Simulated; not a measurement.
# SnF2, BLYP: a self-consistent calculation at fixed positions

Program: an electronic-structure code (development build), plane waves with its own PAW datasets. The cell is a known structure type with other elements put in, at an estimated volume. It was generated, and needn't be a real material.

## Input

Lengths are in Å, energies in eV and positions fractional. Keys for the starting density, mixing and convergence are left out.

```yaml
crystal:
  lattice:
    - [0.0, 2.889221, 2.889221]
    - [2.889221, 0.0, 2.889221]
    - [2.889221, 2.889221, 0.0]
  atoms:
    - { symbol: Sn, position: [0.0, 0.0, 0.0] }
    - { symbol: F, position: [0.25, 0.25, 0.25] }
    - { symbol: F, position: [0.75, 0.75, 0.75] }
kpoints:
  mp_grid: { grid: [5, 5, 5], shift: [0.0, 0.0, 0.0] }
magnetization:
  spin_polarized: false
scf:
  occupations: { method: fermi_dirac }
  lower_state_search: "off"
hamiltonian:
  pseudopotentials: { kind: paw }
  xc: blyp
basis:
  ecutwfc: 420
```

## Result

- Free energy: -7663.4411 eV per cell, -2554.4804 eV per atom (its zero depends on the PAW datasets)
- Energy extrapolated to zero smearing: -7663.4411 eV per cell
- Valence electrons: 28
- k-points at the start of the run: 10
- Spin: not polarised

Electrons near each atom are the smooth valence density's integral over a sphere (radii in Å: Sn 1.40, F 0.96). The spheres may overlap, only waves up to 11 Å⁻¹ are summed, and the values aren't ionic charges.

| Atom | Electrons |
|---|---|
| Sn 1 | 11.90 |
| F 2 | 6.69 |
| F 3 | 6.69 |

Long-wave Fourier components of the smooth valence density, as the integral over the cell of the density times exp(-iG·r), in electrons:

| h k l | d, Å | Re | Im |
|---|---|---|---|
| 0 1 0 | 3.336 | 8.81 | 0.00 |
| 1 0 0 | 3.336 | 8.81 | 0.00 |
| 0 0 1 | 3.336 | 8.81 | 0.00 |
| 1 1 1 | 3.336 | 8.81 | 0.00 |
| 0 1 1 | 2.889 | -2.96 | 0.00 |
| 1 0 1 | 2.889 | -2.96 | 0.00 |
| 1 1 0 | 2.889 | -2.96 | 0.00 |
| 0 1 -1 | 2.043 | 13.6 | 0.00 |
| 1 0 -1 | 2.043 | 13.6 | 0.00 |
| 1 1 2 | 2.043 | 13.6 | 0.00 |
| 1 2 1 | 2.043 | 13.6 | 0.00 |
| 1 -1 0 | 2.043 | 13.6 | 0.00 |
| 2 1 1 | 2.043 | 13.6 | 0.00 |
| 0 1 2 | 1.742 | 4.30 | 0.00 |

This state isn't known to be the ground state.
